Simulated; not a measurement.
# Ag2O4Rb2, PBE: a self-consistent calculation at fixed positions

Program: an electronic-structure code (development build), plane waves with its own PAW datasets. The cell is a known structure type with other elements put in, at an estimated volume, with no exact symmetry. It was generated, and needn't be a real material.

## Input

Lengths are in Å, energies in eV and positions fractional. Keys for the starting density, mixing and convergence are left out.

```yaml
crystal:
  lattice:
    - [4.86493665, 0.00186659, -0.01167015]
    - [2.43012078, -6.182521, 0.03901296]
    - [0.01325754, 0.04052045, -5.48739391]
  atoms:
    - { symbol: Ag, position: [0.037745, 0.982562, 0.73351] }
    - { symbol: Ag, position: [0.975143, 0.031487, 0.235714] }
    - { symbol: O, position: [0.063032, 0.80873, 0.987971] }
    - { symbol: O, position: [0.880088, 0.2327, 0.495104] }
    - { symbol: O, position: [0.913165, 0.201897, 0.993151] }
    - { symbol: O, position: [0.086227, 0.805177, 0.487082] }
    - { symbol: Rb, position: [0.29499, 0.400413, 0.719171] }
    - { symbol: Rb, position: [0.690582, 0.624946, 0.248419] }
kpoints:
  mp_grid: { grid: [4, 3, 4], shift: [0.0, 0.5, 0.5] }
magnetization:
  spin_polarized: false
scf:
  occupations: { method: fermi_dirac }
  lower_state_search: "off"
hamiltonian:
  pseudopotentials: { kind: paw }
  xc: pbe
basis:
  ecutwfc: 420
```

## Result

- Free energy: -23978.0865 eV per cell, -2997.2608 eV per atom (its zero depends on the PAW datasets)
- Energy extrapolated to zero smearing: -23978.0864 eV per cell
- Valence electrons: 80
- k-points at the start of the run: 24
- Spin: not polarised

Electrons near each atom are the smooth valence density's integral over a sphere (radii in Å: Ag 1.40, O 0.95, Rb 1.40). The spheres may overlap, only waves up to 11 Å⁻¹ are summed, and the values aren't ionic charges.

| Atom | Electrons |
|---|---|
| Ag 1 | 19.44 |
| Ag 2 | 19.48 |
| O 3 | 5.76 |
| O 4 | 5.67 |
| O 5 | 5.83 |
| O 6 | 5.80 |
| Rb 7 | 7.48 |
| Rb 8 | 7.48 |

Long-wave Fourier components of the smooth valence density, as the integral over the cell of the density times exp(-iG·r), in electrons:

| h k l | d, Å | Re | Im |
|---|---|---|---|
| 0 1 0 | 6.183 | 28.8 | -1.06 |
| 0 0 1 | 5.487 | -1.51 | -0.11 |
| 1 0 0 | 4.528 | 44.5 | 0.22 |
| 1 1 0 | 4.526 | 42.3 | -2.25 |
| 0 1 -1 | 4.134 | -1.24 | 0.72 |
| 0 1 1 | 4.074 | 4.65 | 0.16 |
| 1 0 1 | 3.510 | 15.7 | 1.61 |
| 1 1 -1 | 3.493 | 7.63 | -0.64 |
| 1 1 1 | 3.490 | -8.36 | -0.21 |
| 1 0 -1 | 3.476 | -13.5 | 1.02 |
| 1 -1 0 | 3.146 | 26.6 | 0.06 |
| 1 2 0 | 3.144 | 25.0 | -3.64 |
| 0 2 0 | 3.091 | 10.1 | 0.10 |
| 1 -1 1 | 2.746 | 5.69 | 0.55 |

This state isn't known to be the ground state.
